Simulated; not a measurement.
# Ba2WNiO6, PBE: a self-consistent calculation at fixed positions

Program: an electronic-structure code (development build), plane waves with its own PAW datasets. The cell is a slab in vacuum. It was generated, and needn't be a real material.

## Input

Lengths are in Å, energies in eV and positions fractional. Keys for the starting density, mixing and convergence are left out.

```yaml
crystal:
  lattice:
    - [8.039924, 0.0, 0.0]
    - [0.015843, -5.685198, 0.0]
    - [0.0, 0.0, 10.616763]
  atoms:
    - { symbol: Ba, position: [0.621574, 0.869594, 0.214329] }
    - { symbol: Ba, position: [0.136152, 0.858702, 0.194756] }
    - { symbol: W, position: [0.360609, 0.367948, 0.199296] }
    - { symbol: Ni, position: [0.876085, 0.362134, 0.196327] }
    - { symbol: O, position: [0.391351, 0.649078, 0.073583] }
    - { symbol: O, position: [0.619257, 0.384947, 0.196947] }
    - { symbol: O, position: [0.882004, 0.630973, 0.070187] }
    - { symbol: O, position: [0.120546, 0.367647, 0.192137] }
    - { symbol: O, position: [0.882177, 0.135901, 0.075313] }
    - { symbol: O, position: [0.368412, 0.149053, 0.074935] }
kpoints:
  mp_grid: { grid: [3, 3, 1], shift: [0.5, 0.5, 0.0] }
magnetization:
  spin_polarized: false
scf:
  occupations: { method: fermi_dirac }
  lower_state_search: "off"
hamiltonian:
  pseudopotentials: { kind: paw }
  xc: pbe
basis:
  ecutwfc: 420
```

## Result

- Free energy: -31523.9191 eV per cell, -3152.3919 eV per atom (its zero depends on the PAW datasets)
- Energy extrapolated to zero smearing: -31523.7755 eV per cell
- Valence electrons: 88
- k-points at the start of the run: 5
- Spin: not polarised

Electrons near each atom are the smooth valence density's integral over a sphere (radii in Å: Ba 1.40, W 1.40, Ni 1.38, O 0.95). The spheres may overlap, only waves up to 11 Å⁻¹ are summed, and the values aren't ionic charges.

| Atom | Electrons |
|---|---|
| Ba 1 | 7.34 |
| Ba 2 | 7.38 |
| W 3 | 12.78 |
| Ni 4 | 17.84 |
| O 5 | 5.48 |
| O 6 | 5.56 |
| O 7 | 5.37 |
| O 8 | 5.64 |
| O 9 | 5.43 |
| O 10 | 5.61 |

Long-wave Fourier components of the smooth valence density, as its integral over the cell times exp(-iG·r), in electrons:

| h k l | d, Å | Re | Im |
|---|---|---|---|
| 0 0 1 | 10.617 | 40.6 | -67.4 |
| 1 0 0 | 8.040 | 3.80 | 1.92 |
| 1 0 1 | 6.409 | 4.59 | -3.03 |
| 1 0 -1 | 6.409 | 0.26 | 3.58 |
| 0 1 0 | 5.685 | -17.3 | -18.4 |
| 0 0 2 | 5.308 | -27.6 | -48.6 |
| 0 1 1 | 5.012 | -23.3 | 9.59 |
| 0 1 -1 | 5.012 | 11.0 | -21.9 |
| 1 1 0 | 4.648 | -0.27 | -7.19 |
| 1 -1 0 | 4.636 | -5.18 | 1.95 |
| 1 0 2 | 4.430 | -1.34 | -6.64 |
| 1 0 -2 | 4.430 | -3.16 | 1.29 |
| 1 1 1 | 4.258 | -5.99 | -2.85 |
| 1 1 -1 | 4.258 | 6.77 | -3.25 |

This state isn't known to be the ground state.
